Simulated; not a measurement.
# CsS2, r2SCAN: a self-consistent calculation at fixed positions

Program: an electronic-structure code (development build), plane waves with its own PAW datasets. The cell is a crystal's, with a point defect. It was generated, and needn't be a real material.

## Input

Lengths are in Å, energies in eV and positions fractional. Keys for the starting density, mixing and convergence are left out.

```yaml
crystal:
  lattice:
    - [2.034291, 3.501739, -0.045266]
    - [-2.018676, 3.492723, 0.006697]
    - [-2.125019, 1.117891, 7.997259]
  atoms:
    - { symbol: Cs, position: [0.053292, 0.877538, 0.039455] }
    - { symbol: S, position: [0.177002, 0.604201, 0.656583] }
    - { symbol: S, position: [0.787117, 0.422054, 0.323739] }
kpoints:
  mp_grid: { grid: [5, 5, 3], shift: [0.5, 0.5, 0.5] }
magnetization:
  spin_polarized: false
scf:
  occupations: { method: fermi_dirac }
  lower_state_search: "off"
hamiltonian:
  pseudopotentials: { kind: paw }
  xc: r2scan
basis:
  ecutwfc: 500
```

## Result

- Free energy: -7495.0376 eV per cell, -2498.3459 eV per atom (its zero depends on the PAW datasets)
- Energy extrapolated to zero smearing: -7494.9042 eV per cell
- Valence electrons: 21
- k-points at the start of the run: 38
- Spin: not polarised

Electrons near each atom are the smooth valence density's integral over a sphere (radii in Å: Cs 1.40, S 1.32). The spheres may overlap, only waves up to 11 Å⁻¹ are summed, and the values aren't ionic charges.

| Atom | Electrons |
|---|---|
| Cs 1 | 6.70 |
| S 2 | 4.76 |
| S 3 | 4.90 |

Long-wave Fourier components of the smooth valence density, as its integral over the cell times exp(-iG·r), in electrons:

| h k l | d, Å | Re | Im |
|---|---|---|---|
| 0 0 1 | 7.975 | 1.69 | -2.18 |
| 0 0 2 | 3.988 | 0.23 | -2.59 |
| 0 1 1 | 3.471 | 3.01 | 2.00 |
| 1 1 0 | 3.466 | 4.89 | 1.60 |
| 1 0 0 | 3.462 | 5.72 | -0.96 |
| 1 0 -1 | 3.396 | -2.23 | -0.64 |
| 1 1 1 | 3.347 | -2.11 | 0.17 |
| 0 1 0 | 3.344 | -2.45 | 2.93 |
| 0 1 2 | 3.043 | 7.53 | 1.04 |
| 1 1 -1 | 3.033 | 6.23 | 1.81 |
| 1 0 1 | 2.993 | 5.79 | -1.07 |
| 1 0 -2 | 2.869 | 5.51 | 0.33 |
| 1 1 2 | 2.809 | 5.65 | 0.39 |
| 0 1 -1 | 2.803 | 5.22 | 1.56 |

This state isn't known to be the ground state.
